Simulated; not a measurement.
# In2Sm2Ag4, a composed functional +U: a self-consistent calculation at fixed positions

Program: an electronic-structure code (development build), plane waves with its own PAW datasets. The cell is strained, with displaced atoms. It was generated, and needn't be a real material.

## Input

Lengths are in Å, energies in eV and positions fractional. Keys for the starting density, mixing and convergence are left out.

```yaml
crystal:
  lattice:
    - [-3.524358, 0.046658, 3.642113]
    - [3.442246, -0.026497, 3.560001]
    - [-0.073156, 7.180511, 0.020161]
  atoms:
    - { symbol: In, position: [0.997347, 0.992265, 0.999664] }
    - { symbol: In, position: [0.494376, 0.502601, 0.504129] }
    - { symbol: Sm, position: [0.003623, 0.993925, 0.49873] }
    - { symbol: Sm, position: [0.493214, 0.506158, 0.995015] }
    - { symbol: Ag, position: [0.995774, 0.493547, 0.249916] }
    - { symbol: Ag, position: [0.497223, 0.990193, 0.754904] }
    - { symbol: Ag, position: [0.989589, 0.503701, 0.744652] }
    - { symbol: Ag, position: [0.492087, 0.979256, 0.248121] }
kpoints:
  mp_grid: { grid: [4, 4, 3], shift: [0.0, 0.5, 0.0] }
magnetization:
  spin_polarized: false
scf:
  occupations: { method: methfessel_paxton, width: 0.0132 }
hamiltonian:
  pseudopotentials: { kind: paw }
  xc: { exchange: r2scan, correlation: pbe }
  hubbard:
    projectors: all-electron-ortho-atomic
    sites: [{ species: Sm, l: f, u_eff: 5.46 }]
basis:
  ecutwfc: 500
```

## Result

- Free energy: -58142.4121 eV per cell, -7267.8015 eV per atom (its zero depends on the PAW datasets)
- Energy extrapolated to zero smearing: -58142.4121 eV per cell
- Valence electrons: 134
- k-points at the start of the run: 24
- Spin: not polarised

Electrons near each atom are the smooth valence density's integral over a sphere (radii in Å: In 1.40, Sm 1.40, Ag 1.40). The spheres may overlap, only waves up to 11 Å⁻¹ are summed, and the values aren't ionic charges.

| Atom | Electrons |
|---|---|
| In 1 | 11.43 |
| In 2 | 11.42 |
| Sm 3 | 13.84 |
| Sm 4 | 13.85 |
| Ag 5 | 18.08 |
| Ag 6 | 18.10 |
| Ag 7 | 18.10 |
| Ag 8 | 18.09 |

Eigenvalues of the Hubbard occupation matrices (for one spin):

- Sm 3 4f: 0.00 0.00 0.00 0.00 0.98 0.98 0.98
- Sm 4 4f: 0.00 0.00 0.00 0.00 0.98 0.98 0.98

Long-wave Fourier components of the smooth valence density, as its integral over the cell times exp(-iG·r), in electrons:

| h k l | d, Å | Re | Im |
|---|---|---|---|
| 0 0 1 | 7.179 | 0.17 | 0.64 |
| 1 0 0 | 5.065 | -0.01 | -0.62 |
| 0 1 0 | 4.949 | -0.16 | 4.46 |
| 1 0 1 | 4.175 | -5.66 | -0.49 |
| 1 0 -1 | 4.103 | -3.47 | 0.94 |
| 0 1 -1 | 4.096 | -2.28 | 0.93 |
| 0 1 1 | 4.054 | -2.13 | -0.21 |
| 1 1 0 | 3.600 | -18.6 | -4.29 |
| 0 0 2 | 3.590 | -18.8 | -0.04 |
| 1 -1 0 | 3.482 | -18.7 | 1.07 |
| 1 1 1 | 3.225 | -1.81 | 0.48 |
| 1 1 -1 | 3.212 | 1.53 | -0.05 |
| 1 -1 1 | 3.159 | 1.66 | 1.19 |
| 1 -1 -1 | 3.108 | -1.91 | 0.24 |

This state isn't known to be the ground state.
